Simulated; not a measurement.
# CeS, PBE: a self-consistent calculation at fixed positions

Program: an electronic-structure code (development build), plane waves with its own PAW datasets. The cell matches entry 9008614 of the Crystallography Open Database, at 1.036 times its volume per atom.

## Input

Lengths are in Å, energies in eV and positions fractional. Keys for the starting density, mixing and convergence are left out.

```yaml
crystal:
  lattice:
    - [0.0, 2.922972, 2.922972]
    - [2.922972, 0.0, 2.922972]
    - [2.922972, 2.922972, 0.0]
  atoms:
    - { symbol: Ce, position: [0.0, 0.0, 0.0] }
    - { symbol: S, position: [0.5, 0.5, 0.5] }
kpoints:
  mp_grid: { grid: [5, 5, 5], shift: [0.0, 0.0, 0.0] }
magnetization:
  spin_polarized: false
scf:
  occupations: { method: fermi_dirac, width: 0.0319 }
  lower_state_search: "off"
hamiltonian:
  pseudopotentials: { kind: paw }
  xc: pbe
basis:
  ecutwfc: 420
```

## Result

- Free energy: -7481.6947 eV per cell, -3740.8474 eV per atom (its zero depends on the PAW datasets)
- Energy extrapolated to zero smearing: -7481.6843 eV per cell
- Valence electrons: 18
- k-points at the start of the run: 10
- Spin: not polarised

Electrons near each atom are the smooth valence density's integral over a sphere (radii in Å: Ce 1.40, S 1.32). The spheres may overlap, only waves up to 11 Å⁻¹ are summed, and the values aren't ionic charges.

| Atom | Electrons |
|---|---|
| Ce 1 | 9.32 |
| S 2 | 5.41 |

Long-wave Fourier components of the smooth valence density, as its integral over the cell times exp(-iG·r), in electrons:

| h k l | d, Å | Re | Im |
|---|---|---|---|
| 1 1 1 | 3.375 | 2.30 | 0.00 |
| 0 0 1 | 3.375 | 2.30 | 0.00 |
| 0 1 0 | 3.375 | 2.30 | 0.00 |
| 1 0 0 | 3.375 | 2.30 | 0.00 |
| 0 1 1 | 2.923 | 6.88 | 0.00 |
| 1 0 1 | 2.923 | 6.88 | 0.00 |
| 1 1 0 | 2.923 | 6.88 | 0.00 |
| 1 1 2 | 2.067 | 2.72 | 0.00 |
| 1 -1 0 | 2.067 | 2.72 | 0.00 |
| 0 1 -1 | 2.067 | 2.72 | 0.00 |
| 1 0 -1 | 2.067 | 2.72 | 0.00 |
| 1 2 1 | 2.067 | 2.72 | 0.00 |
| 2 1 1 | 2.067 | 2.72 | 0.00 |
| 1 2 2 | 1.763 | 0.42 | 0.00 |

This state isn't known to be the ground state.
